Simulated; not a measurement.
# Pd8S8, a composed functional: a self-consistent calculation at fixed positions

Program: an electronic-structure code (development build), plane waves with its own PAW datasets. The cell matches entry 1538224 of the Crystallography Open Database, at 1.026 times its volume per atom.

## Input

Lengths are in Å, energies in eV and positions fractional. Keys for the starting density, mixing and convergence are left out.

```yaml
crystal:
  lattice:
    - [6.48433958, 0.0, 0.0]
    - [0.0, 6.48433958, 0.0]
    - [0.0, 0.0, 6.66539313]
  atoms:
    - { symbol: Pd, position: [0.475, 0.25, 0.0] }
    - { symbol: Pd, position: [0.75, 0.475, 0.5] }
    - { symbol: Pd, position: [0.525, 0.75, 0.0] }
    - { symbol: Pd, position: [0.25, 0.525, 0.5] }
    - { symbol: Pd, position: [0.0, 0.0, 0.25] }
    - { symbol: Pd, position: [0.0, 0.0, 0.75] }
    - { symbol: Pd, position: [0.0, 0.5, 0.0] }
    - { symbol: Pd, position: [0.5, 0.0, 0.5] }
    - { symbol: S, position: [0.2, 0.32, 0.22] }
    - { symbol: S, position: [0.68, 0.2, 0.72] }
    - { symbol: S, position: [0.8, 0.68, 0.22] }
    - { symbol: S, position: [0.32, 0.8, 0.72] }
    - { symbol: S, position: [0.8, 0.68, 0.78] }
    - { symbol: S, position: [0.32, 0.8, 0.28] }
    - { symbol: S, position: [0.2, 0.32, 0.78] }
    - { symbol: S, position: [0.68, 0.2, 0.28] }
kpoints:
  mp_grid: { grid: [3, 3, 3], shift: [0.5, 0.5, 0.0] }
magnetization:
  spin_polarized: false
scf:
  occupations: { method: fermi_dirac, width: 0.0193 }
  lower_state_search: "off"
hamiltonian:
  pseudopotentials: { kind: paw }
  xc:
    exchange: { pbe: { weight: 1.0, kappa: 0.561, mu: 0.2289 } }
    correlation: pbe
basis:
  ecutwfc: 420
```

## Result

- Free energy: -62999.3885 eV per cell, -3937.4618 eV per atom (its zero depends on the PAW datasets)
- Energy extrapolated to zero smearing: -62999.3885 eV per cell
- Valence electrons: 192
- k-points at the start of the run: 6
- Spin: not polarised

Electrons near each atom are the smooth valence density's integral over a sphere (radii in Å: Pd 1.40, S 1.32). The spheres may overlap, only waves up to 11 Å⁻¹ are summed, and the values aren't ionic charges.

| Atom | Electrons |
|---|---|
| Pd 1 | 17.49 |
| Pd 2 | 17.49 |
| Pd 3 | 17.49 |
| Pd 4 | 17.49 |
| Pd 5 | 17.22 |
| Pd 6 | 17.22 |
| Pd 7 | 17.68 |
| Pd 8 | 17.68 |
| S 9 | 5.53 |
| S 10 | 5.53 |
| S 11 | 5.53 |
| S 12 | 5.53 |
| S 13 | 5.53 |
| S 14 | 5.53 |
| S 15 | 5.53 |
| S 16 | 5.53 |

Long-wave Fourier components of the smooth valence density, as its integral over the cell times exp(-iG·r), in electrons:

| h k l | d, Å | Re | Im |
|---|---|---|---|
| 0 1 0 | 6.484 | -1.88 | 0.00 |
| 1 0 0 | 6.484 | -1.88 | 0.00 |
| 0 1 1 | 4.648 | -2.69 | 0.00 |
| 0 1 -1 | 4.648 | -2.69 | 0.00 |
| 1 0 1 | 4.648 | 2.69 | 0.00 |
| 1 0 -1 | 4.648 | 2.69 | 0.00 |
| 1 1 0 | 4.585 | -4.33 | 0.00 |
| 1 -1 0 | 4.585 | -4.33 | 0.00 |
| 1 1 1 | 3.778 | -12.9 | 0.00 |
| 1 1 -1 | 3.778 | -12.9 | 0.00 |
| 1 -1 1 | 3.778 | 12.9 | 0.00 |
| 1 -1 -1 | 3.778 | 12.9 | 0.00 |
| 0 0 2 | 3.333 | 27.9 | 0.00 |
| 0 2 0 | 3.242 | 31.4 | 0.00 |

This state isn't known to be the ground state.
